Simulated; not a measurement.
# Ba2ClB2F8, r2SCAN: a self-consistent calculation at fixed positions

Program: an electronic-structure code (development build), plane waves with its own PAW datasets. The cell is a crystal's, with a point defect. It was generated, and needn't be a real material.

## Input

Lengths are in Å, energies in eV and positions fractional. Keys for the starting density, mixing and convergence are left out.

```yaml
crystal:
  lattice:
    - [5.223835, 0.014758, 0.027747]
    - [0.026396, 9.504457, -0.098183]
    - [0.025125, -0.049706, 4.810791]
  atoms:
    - { symbol: Ba, position: [0.991533, 0.707902, 0.986951] }
    - { symbol: Ba, position: [0.492434, 0.291775, 0.472682] }
    - { symbol: Cl, position: [0.486229, 0.521833, 0.986642] }
    - { symbol: B, position: [0.499505, 0.875462, 0.395151] }
    - { symbol: B, position: [0.009281, 0.130346, 0.90319] }
    - { symbol: F, position: [0.505898, 0.858449, 0.098298] }
    - { symbol: F, position: [0.99868, 0.146382, 0.597893] }
    - { symbol: F, position: [0.281865, 0.80678, 0.492829] }
    - { symbol: F, position: [0.212256, 0.201711, 0.968619] }
    - { symbol: F, position: [0.708529, 0.800609, 0.491704] }
    - { symbol: F, position: [0.777324, 0.200402, 0.971969] }
    - { symbol: F, position: [0.478631, 0.009124, 0.496742] }
    - { symbol: F, position: [0.002419, 0.980963, 0.980249] }
kpoints:
  mp_grid: { grid: [4, 2, 4], shift: [0.5, 0.0, 0.5] }
magnetization:
  spin_polarized: true
scf:
  occupations: { method: fermi_dirac }
hamiltonian:
  pseudopotentials: { kind: paw }
  xc: r2scan
total_charge: 1
basis:
  ecutwfc: 500
```

## Result

- Free energy: -19828.8366 eV per cell, -1525.2951 eV per atom (its zero depends on the PAW datasets)
- Energy extrapolated to zero smearing: -19828.8366 eV per cell
- Valence electrons: 88
- k-points at the start of the run: 16
- Spin: collinear, with every site's spin moment under 0.01 μB

Electrons near each atom are the smooth valence density's integral over a sphere (radii in Å: Ba 1.40, Cl 1.28, B 1.15, F 0.96). The spheres may overlap, only waves up to 11 Å⁻¹ are summed, and the values aren't ionic charges.

| Atom | Electrons |
|---|---|
| Ba 1 | 7.23 |
| Ba 2 | 7.22 |
| Cl 3 | 6.22 |
| B 4 | 6.20 |
| B 5 | 5.88 |
| F 6 | 6.83 |
| F 7 | 6.82 |
| F 8 | 6.87 |
| F 9 | 6.93 |
| F 10 | 6.87 |
| F 11 | 6.85 |
| F 12 | 6.89 |
| F 13 | 6.80 |

Long-wave Fourier components of the smooth valence density, as its integral over the cell times exp(-iG·r), in electrons:

| h k l | d, Å | Re | Im |
|---|---|---|---|
| 0 1 0 | 9.503 | 23.7 | 1.09 |
| 1 0 0 | 5.224 | -6.15 | -1.24 |
| 0 0 1 | 4.810 | 5.43 | 2.30 |
| 0 2 0 | 4.751 | -16.2 | 0.00 |
| 1 1 0 | 4.589 | 4.43 | -6.67 |
| 1 -1 0 | 4.566 | 5.69 | 5.59 |
| 0 1 -1 | 4.328 | -14.1 | -5.73 |
| 0 1 1 | 4.256 | 2.82 | -4.47 |
| 1 0 1 | 3.557 | 14.0 | 11.7 |
| 1 2 0 | 3.525 | -4.23 | -19.9 |
| 1 0 -1 | 3.520 | 13.4 | -9.50 |
| 1 -2 0 | 3.505 | -4.91 | 16.7 |
| 0 2 -1 | 3.416 | -6.24 | -9.57 |
| 0 2 1 | 3.346 | 13.7 | -10.0 |

This state isn't known to be the ground state.
